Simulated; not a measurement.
# CoO3Y, PBE +U: a self-consistent calculation at fixed positions

Program: an electronic-structure code (development build), plane waves with its own PAW datasets. The cell is a known structure type with other elements put in, at an estimated volume. It was generated, and needn't be a real material.

## Input

Lengths are in Å, energies in eV and positions fractional. Keys for the starting density, mixing and convergence are left out.

```yaml
crystal:
  lattice:
    - [3.89540106, 0.0, 0.0]
    - [0.0, 3.89540106, 0.0]
    - [0.0, 0.0, 3.89540106]
  atoms:
    - { symbol: Co, position: [0.0, 0.0, 0.0], spin: 4.0 }
    - { symbol: O, position: [0.5, 0.0, 0.0] }
    - { symbol: O, position: [0.0, 0.5, 0.0] }
    - { symbol: O, position: [0.0, 0.0, 0.5] }
    - { symbol: "Y", position: [0.5, 0.5, 0.5] }
kpoints:
  mp_grid: { grid: [5, 5, 5], shift: [0.5, 0.5, 0.5] }
magnetization:
  spin_polarized: true
scf:
  occupations: { method: fermi_dirac }
hamiltonian:
  pseudopotentials: { kind: paw }
  xc: pbe
  hubbard:
    projectors: all-electron-ortho-atomic
    sites: [{ species: Co, l: d, u_eff: 3.65 }]
basis:
  ecutwfc: 420
```

## Result

- Free energy: -10677.7743 eV per cell, -2135.5549 eV per atom (its zero depends on the PAW datasets)
- Energy extrapolated to zero smearing: -10677.7672 eV per cell
- Valence electrons: 46
- k-points at the start of the run: 63 (the crystal's symmetry wasn't imposed)
- Spin: collinear
- Total spin moment of the cell: about 2.0 μB

Electrons near each atom are the smooth valence density's integral over a sphere (radii in Å: Co 1.39, O 0.95, Y 1.40). The spheres may overlap, only waves up to 11 Å⁻¹ are summed, and the values aren't ionic charges. The spin moments are the program's own, from other spheres that don't overlap.

| Atom | Electrons | Spin moment, μB |
|---|---|---|
| Co 1 | 17.46 | 1.97 |
| O 2 | 5.65 | -0.05 |
| O 3 | 5.65 | -0.05 |
| O 4 | 5.65 | -0.05 |
| Y 5 | 8.51 | 0.01 |

Eigenvalues of the Hubbard occupation matrices (spin up; spin down):

- Co 1 3d: 0.82 0.82 1.00 1.00 1.00; 0.10 0.23 0.23 0.99 0.99

Long-wave Fourier components of the smooth valence density, as the integral over the cell of the density times exp(-iG·r), in electrons:

| h k l | d, Å | Re | Im |
|---|---|---|---|
| 0 0 1 | 3.895 | 12.3 | 0.00 |
| 0 1 0 | 3.895 | 12.3 | 0.00 |
| 1 0 0 | 3.895 | 12.3 | 0.00 |
| 0 1 1 | 2.755 | 12.3 | 0.00 |
| 0 1 -1 | 2.755 | 12.2 | 0.00 |
| 1 0 1 | 2.755 | 12.3 | 0.00 |
| 1 0 -1 | 2.755 | 12.2 | 0.00 |
| 1 1 0 | 2.755 | 12.3 | 0.00 |
| 1 -1 0 | 2.755 | 12.2 | 0.00 |
| 1 1 1 | 2.249 | -3.51 | 0.00 |
| 1 1 -1 | 2.249 | -3.56 | 0.00 |
| 1 -1 1 | 2.249 | -3.56 | 0.00 |
| 1 -1 -1 | 2.249 | -3.56 | 0.00 |
| 0 0 2 | 1.948 | 20.6 | 0.00 |

This state isn't known to be the ground state.
